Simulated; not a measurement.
# Pt4Sc, a composed functional: a self-consistent calculation at fixed positions

Program: an electronic-structure code (development build), plane waves with its own PAW datasets. The cell is a known structure type with other elements put in, at an estimated volume. It was generated, and needn't be a real material.

## Input

Lengths are in Å, energies in eV and positions fractional. Keys for the starting density, mixing and convergence are left out.

```yaml
crystal:
  lattice:
    - [0.0, 0.0, 3.836877]
    - [3.099792, -3.099792, 1.918438]
    - [3.099792, 3.099792, -1.918438]
  atoms:
    - { symbol: Pt, position: [0.4, 0.8, 0.6] }
    - { symbol: Pt, position: [0.2, 0.4, 0.8] }
    - { symbol: Pt, position: [0.6, 0.2, 0.4] }
    - { symbol: Pt, position: [0.8, 0.6, 0.2] }
    - { symbol: Sc, position: [0.0, 0.0, 0.0] }
kpoints:
  mp_grid: { grid: [6, 4, 4], shift: [0.0, 0.0, 0.0] }
magnetization:
  spin_polarized: false
scf:
  occupations: { method: fermi_dirac, width: 0.0564 }
  lower_state_search: "off"
hamiltonian:
  pseudopotentials: { kind: paw }
  xc:
    exchange: { pbe: { weight: 1.0, kappa: 1.294, mu: 0.2183 } }
    correlation: { pbe: { weight: 1.0, beta: 0.0899 } }
basis:
  ecutwfc: 420
```

## Result

- Free energy: -52211.5374 eV per cell, -10442.3075 eV per atom (its zero depends on the PAW datasets)
- Energy extrapolated to zero smearing: -52211.5131 eV per cell
- Valence electrons: 83
- k-points at the start of the run: 52
- Spin: not polarised

Electrons near each atom are the smooth valence density's integral over a sphere (radii in Å: Pt 1.40, Sc 1.40). The spheres may overlap, only waves up to 11 Å⁻¹ are summed, and the values aren't ionic charges.

| Atom | Electrons |
|---|---|
| Pt 1 | 17.21 |
| Pt 2 | 17.21 |
| Pt 3 | 17.21 |
| Pt 4 | 17.21 |
| Sc 5 | 10.03 |

Long-wave Fourier components of the smooth valence density, as its integral over the cell times exp(-iG·r), in electrons:

| h k l | d, Å | Re | Im |
|---|---|---|---|
| 0 0 1 | 4.384 | -5.77 | 0.00 |
| 0 1 0 | 4.384 | -5.77 | 0.00 |
| 1 0 0 | 3.263 | -4.86 | 0.00 |
| 1 1 -1 | 3.263 | -4.86 | 0.00 |
| 1 0 -1 | 3.263 | -4.86 | 0.00 |
| 1 1 0 | 3.263 | -4.86 | 0.00 |
| 0 1 -1 | 3.100 | -4.70 | 0.00 |
| 0 1 1 | 3.100 | -4.70 | 0.00 |
| 1 0 1 | 2.247 | 35.4 | 0.00 |
| 1 0 -2 | 2.247 | -3.01 | 0.00 |
| 1 1 -2 | 2.247 | 35.4 | 0.00 |
| 1 2 0 | 2.247 | 35.4 | 0.00 |
| 1 2 -1 | 2.247 | -3.00 | 0.00 |
| 1 -1 0 | 2.247 | -3.00 | 0.00 |

This state isn't known to be the ground state.
